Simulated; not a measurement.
# EuBaV2O5, PBE +U: a self-consistent calculation at fixed positions

Program: an electronic-structure code (development build), plane waves with its own PAW datasets. The cell is a known structure type with other elements put in, at an estimated volume. It was generated, and needn't be a real material.

## Input

Lengths are in Å, energies in eV and positions fractional. Keys for the starting density, mixing and convergence are left out.

```yaml
crystal:
  lattice:
    - [4.01491928, 0.0, 0.0]
    - [0.0, 4.00231527, 0.0]
    - [0.0, 0.0, 7.73501517]
  atoms:
    - { symbol: Eu, position: [0.0, 0.0, 0.5], spin: 7.0 }
    - { symbol: Ba, position: [0.0, 0.0, 0.0] }
    - { symbol: V, position: [0.5, 0.5, 0.25932], spin: 2.0 }
    - { symbol: V, position: [0.5, 0.5, 0.74068], spin: 2.0 }
    - { symbol: O, position: [0.5, 0.5, 0.0] }
    - { symbol: O, position: [0.5, 0.0, 0.30546] }
    - { symbol: O, position: [0.5, 0.0, 0.69454] }
    - { symbol: O, position: [0.0, 0.5, 0.30382] }
    - { symbol: O, position: [0.0, 0.5, 0.69618] }
kpoints:
  mp_grid: { grid: [5, 5, 3], shift: [0.5, 0.5, 0.5] }
magnetization:
  spin_polarized: true
scf:
  occupations: { method: fermi_dirac }
  lower_state_search: full
hamiltonian:
  pseudopotentials: { kind: paw }
  xc: pbe
  hubbard:
    projectors: all-electron-ortho-atomic
    sites: [{ species: Eu, l: f, u_eff: 5.09 }]
basis:
  ecutwfc: 420
```

## Result

- Free energy: -23387.4877 eV per cell, -2598.6097 eV per atom (its zero depends on the PAW datasets)
- Energy extrapolated to zero smearing: -23387.3778 eV per cell
- Valence electrons: 83
- k-points at the start of the run: 38 (the crystal's symmetry wasn't imposed)
- Spin: collinear
- Total spin moment of the cell: about 6.6 μB

Electrons near each atom are the smooth valence density's integral over a sphere (radii in Å: Eu 1.40, Ba 1.40, V 1.40, O 0.95). The spheres may overlap, only waves up to 11 Å⁻¹ are summed, and the values aren't ionic charges. The spin moments are the program's own, from other spheres that don't overlap.

| Atom | Electrons | Spin moment, μB |
|---|---|---|
| Eu 1 | 14.88 | 6.49 |
| Ba 2 | 7.38 | 0.00 |
| V 3 | 12.55 | 1.37 |
| V 4 | 12.55 | -1.37 |
| O 5 | 5.67 | 0.00 |
| O 6 | 5.67 | -0.04 |
| O 7 | 5.67 | 0.01 |
| O 8 | 5.67 | -0.04 |
| O 9 | 5.67 | 0.01 |

Eigenvalues of the Hubbard occupation matrices (spin up; spin down):

- Eu 1 4f: 0.71 0.98 0.98 1.00 1.00 1.00 1.00; 0.00 0.00 0.00 0.00 0.00 0.00 0.01

Long-wave Fourier components of the smooth valence density, as its integral over the cell times exp(-iG·r), in electrons:

| h k l | d, Å | Re | Im |
|---|---|---|---|
| 0 0 1 | 7.735 | -10.5 | 0.00 |
| 1 0 0 | 4.015 | -7.46 | 0.00 |
| 0 1 0 | 4.002 | -7.47 | 0.00 |
| 0 0 2 | 3.868 | -13.1 | 0.00 |
| 1 0 1 | 3.563 | -10.5 | 0.00 |
| 1 0 -1 | 3.563 | -10.5 | 0.00 |
| 0 1 1 | 3.555 | -10.7 | 0.00 |
| 0 1 -1 | 3.555 | -10.7 | 0.00 |
| 1 1 0 | 2.834 | 15.2 | 0.00 |
| 1 -1 0 | 2.834 | 15.2 | 0.00 |
| 1 0 2 | 2.785 | 23.3 | 0.00 |
| 1 0 -2 | 2.785 | 23.3 | 0.00 |
| 0 1 2 | 2.781 | 23.5 | 0.00 |
| 0 1 -2 | 2.781 | 23.5 | 0.00 |

This state isn't known to be the ground state.
